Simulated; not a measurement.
# O8H2CuLi2, PBE: a self-consistent calculation at fixed positions

Program: an electronic-structure code (development build), plane waves with its own PAW datasets. The cell is disordered. It was generated, and needn't be a real material.

## Input

Lengths are in Å, energies in eV and positions fractional. Keys for the starting density, mixing and convergence are left out.

```yaml
crystal:
  lattice:
    - [4.770661, 0.210098, -0.592577]
    - [-0.61031, 6.190593, 0.563198]
    - [-0.19529, -0.095267, 4.138057]
  atoms:
    - { symbol: O, position: [0.671682, 0.779804, 0.106465] }
    - { symbol: O, position: [0.046915, 0.868884, 0.311591] }
    - { symbol: H, position: [0.818016, 0.047432, 0.4542] }
    - { symbol: H, position: [0.599628, 0.102829, 0.597182] }
    - { symbol: Cu, position: [0.205536, 0.213442, 0.613628] }
    - { symbol: O, position: [0.787765, 0.344691, 0.70312] }
    - { symbol: O, position: [0.850889, 0.590758, 0.435891] }
    - { symbol: Li, position: [0.604776, 0.293672, 0.169523] }
    - { symbol: Li, position: [0.183868, 0.738474, 0.850725] }
    - { symbol: O, position: [0.846897, 0.991803, 0.851366] }
    - { symbol: O, position: [0.132708, 0.388059, 0.084545] }
    - { symbol: O, position: [0.40586, 0.585578, 0.344962] }
    - { symbol: O, position: [0.598262, 0.585223, 0.774844] }
kpoints:
  mp_grid: { grid: [4, 3, 5], shift: [0.0, 0.0, 0.0] }
magnetization:
  spin_polarized: false
scf:
  occupations: { method: fermi_dirac }
  lower_state_search: "off"
hamiltonian:
  pseudopotentials: { kind: paw }
  xc: pbe
basis:
  ecutwfc: 420
```

## Result

- Free energy: -11576.6830 eV per cell, -890.5141 eV per atom (its zero depends on the PAW datasets)
- Energy extrapolated to zero smearing: -11576.5585 eV per cell
- Valence electrons: 75
- k-points at the start of the run: 31
- Spin: not polarised

Electrons near each atom are the smooth valence density's integral over a sphere (radii in Å: O 0.95, H 0.66, Cu 1.40, Li 1.40). The spheres may overlap, only waves up to 11 Å⁻¹ are summed, and the values aren't ionic charges.

| Atom | Electrons |
|---|---|
| O 1 | 5.25 |
| O 2 | 5.30 |
| H 3 | 0.47 |
| H 4 | 0.52 |
| Cu 5 | 18.04 |
| O 6 | 5.34 |
| O 7 | 5.25 |
| Li 8 | 2.73 |
| Li 9 | 2.63 |
| O 10 | 5.33 |
| O 11 | 5.31 |
| O 12 | 5.27 |
| O 13 | 5.28 |

Long-wave Fourier components of the smooth valence density, as its integral over the cell times exp(-iG·r), in electrons:

| h k l | d, Å | Re | Im |
|---|---|---|---|
| 0 1 0 | 6.221 | -6.59 | -7.54 |
| 1 0 0 | 4.734 | 8.40 | -2.86 |
| 0 0 1 | 4.075 | -9.90 | 7.95 |
| 1 -1 0 | 3.868 | 23.4 | 3.76 |
| 1 1 0 | 3.674 | -7.05 | -7.94 |
| 0 1 1 | 3.510 | 16.4 | 12.9 |
| 1 0 -1 | 3.380 | -4.30 | 8.26 |
| 0 1 -1 | 3.316 | -14.0 | 6.17 |
| 0 2 0 | 3.111 | -10.9 | -3.37 |
| 1 -1 -1 | 3.088 | -7.06 | 3.56 |
| 1 1 -1 | 2.864 | -4.51 | 10.7 |
| 1 0 1 | 2.861 | -2.39 | 10.8 |
| 1 -2 0 | 2.666 | 3.12 | 4.44 |
| 1 1 1 | 2.611 | 13.4 | 4.43 |

This state isn't known to be the ground state.
